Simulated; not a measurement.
# Tm2Si4Li2, PBE +U: a self-consistent calculation at fixed positions

Program: an electronic-structure code (development build), plane waves with its own PAW datasets. The cell is a known structure type with other elements put in, at an estimated volume. It was generated, and needn't be a real material.

## Input

Lengths are in Å, energies in eV and positions fractional. Keys for the starting density, mixing and convergence are left out.

```yaml
crystal:
  lattice:
    - [3.55977652, 6.16571243, 0.0]
    - [-1.77988826, 3.08285622, 0.0]
    - [0.0, -2.05523418, 5.95249824]
  atoms:
    - { symbol: Tm, position: [0.0, 0.0, 0.0], spin: 2.0 }
    - { symbol: Tm, position: [0.5, 0.0, 0.0], spin: -2.0 }
    - { symbol: Si, position: [0.128745, 0.25749, 0.77247] }
    - { symbol: Si, position: [0.628745, 0.25749, 0.77247] }
    - { symbol: Si, position: [0.371255, 0.74251, 0.22753] }
    - { symbol: Si, position: [0.871255, 0.74251, 0.22753] }
    - { symbol: Li, position: [0.25, 0.5, 0.5] }
    - { symbol: Li, position: [0.75, 0.5, 0.5] }
kpoints:
  mp_grid: { grid: [3, 6, 3], shift: [0.0, 0.5, 0.0] }
magnetization:
  spin_polarized: true
scf:
  occupations: { method: gaussian, width: 0.0878 }
hamiltonian:
  pseudopotentials: { kind: paw }
  xc: pbe
  hubbard:
    projectors: all-electron-ortho-atomic
    sites: [{ species: Tm, l: f, u: 7.34, j: 0.86 }]
basis:
  ecutwfc: 420
```

## Result

- Free energy: -28768.6301 eV per cell, -3596.0788 eV per atom (its zero depends on the PAW datasets)
- Energy extrapolated to zero smearing: -28768.6232 eV per cell
- Valence electrons: 68
- k-points at the start of the run: 27
- Spin: collinear
- Total spin moment of the cell: about 0.0 μB

Electrons near each atom are the smooth valence density's integral over a sphere (radii in Å: Tm 1.40, Si 1.40, Li 1.40). The spheres may overlap, only waves up to 11 Å⁻¹ are summed, and the values aren't ionic charges. The spin moments are the program's own, from other spheres that don't overlap.

| Atom | Electrons | Spin moment, μB |
|---|---|---|
| Tm 1 | 21.59 | 2.01 |
| Tm 2 | 21.59 | -2.01 |
| Si 3 | 3.51 | 0.00 |
| Si 4 | 3.51 | 0.00 |
| Si 5 | 3.51 | 0.00 |
| Si 6 | 3.51 | 0.00 |
| Li 7 | 2.92 | 0.00 |
| Li 8 | 2.92 | 0.00 |

Long-wave Fourier components of the smooth valence density, as its integral over the cell times exp(-iG·r), in electrons:

| h k l | d, Å | Re | Im |
|---|---|---|---|
| 0 0 1 | 5.952 | 37.6 | 0.00 |
| 2 0 0 | 3.038 | 27.4 | 0.00 |
| 0 1 0 | 3.038 | 27.5 | 0.00 |
| 2 1 -1 | 3.038 | 27.5 | 0.00 |
| 0 0 2 | 2.976 | 30.7 | 0.00 |
| 0 1 -1 | 2.914 | 30.5 | 0.00 |
| 2 1 0 | 2.914 | 30.5 | 0.00 |
| 2 0 -1 | 2.914 | 30.5 | 0.00 |
| 2 0 1 | 2.537 | 33.3 | 0.00 |
| 2 1 -2 | 2.537 | 33.3 | 0.00 |
| 0 1 1 | 2.537 | 33.4 | 0.00 |
| 0 1 -2 | 2.334 | 22.2 | 0.00 |
| 2 1 1 | 2.334 | 22.3 | 0.00 |
| 2 0 -2 | 2.334 | 22.3 | 0.00 |

This state isn't known to be the ground state. An open f shell has many self-consistent states, and a run often ends in a higher one.
